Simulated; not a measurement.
# Si2Fe2Y, PBEsol: a self-consistent calculation at fixed positions

Program: an electronic-structure code (development build), plane waves with its own PAW datasets. The cell is a known structure type with other elements put in, at an estimated volume. It was generated, and needn't be a real material.

## Input

Lengths are in Å, energies in eV and positions fractional. Keys for the starting density, mixing and convergence are left out.

```yaml
crystal:
  lattice:
    - [0.0, 3.808819, 0.0]
    - [3.808819, 0.0, 0.0]
    - [1.90441, 1.90441, -5.089045]
  atoms:
    - { symbol: Si, position: [0.375, 0.375, 0.25] }
    - { symbol: Si, position: [0.625, 0.625, 0.75] }
    - { symbol: Fe, position: [0.75, 0.25, 0.5] }
    - { symbol: Fe, position: [0.25, 0.75, 0.5] }
    - { symbol: "Y", position: [0.0, 0.0, 0.0] }
kpoints:
  mp_grid: { grid: [5, 5, 4], shift: [0.0, 0.0, 0.0] }
magnetization:
  spin_polarized: false
scf:
  occupations: { method: gaussian, width: 0.016 }
  lower_state_search: "off"
hamiltonian:
  pseudopotentials: { kind: paw }
  xc: pbesol
basis:
  ecutwfc: 420
```

## Result

- Free energy: -13939.3190 eV per cell, -2787.8638 eV per atom (its zero depends on the PAW datasets)
- Energy extrapolated to zero smearing: -13939.3182 eV per cell
- Valence electrons: 51
- k-points at the start of the run: 33
- Spin: not polarised

Electrons near each atom are the smooth valence density's integral over a sphere (radii in Å: Si 1.40, Fe 1.40, Y 1.40). The spheres may overlap, only waves up to 11 Å⁻¹ are summed, and the values aren't ionic charges.

| Atom | Electrons |
|---|---|
| Si 1 | 3.92 |
| Si 2 | 3.92 |
| Fe 3 | 16.20 |
| Fe 4 | 16.20 |
| Y 5 | 8.99 |

Long-wave Fourier components of the smooth valence density, as its integral over the cell times exp(-iG·r), in electrons:

| h k l | d, Å | Re | Im |
|---|---|---|---|
| 0 0 1 | 5.089 | -20.1 | 0.00 |
| 0 1 1 | 3.567 | 4.00 | 0.00 |
| 1 0 1 | 3.567 | 4.00 | 0.00 |
| 0 1 0 | 3.567 | 4.01 | 0.00 |
| 1 0 0 | 3.567 | 4.01 | 0.00 |
| 1 1 1 | 2.693 | -15.3 | 0.00 |
| 1 -1 0 | 2.693 | -15.3 | 0.00 |
| 0 0 2 | 2.545 | 23.5 | 0.00 |
| 0 1 2 | 2.533 | 5.07 | 0.00 |
| 1 0 2 | 2.533 | 5.07 | 0.00 |
| 0 1 -1 | 2.533 | 5.07 | 0.00 |
| 1 0 -1 | 2.533 | 5.07 | 0.00 |
| 1 1 0 | 2.380 | 23.3 | 0.00 |
| 1 -1 1 | 2.380 | 23.3 | 0.00 |

This state isn't known to be the ground state.
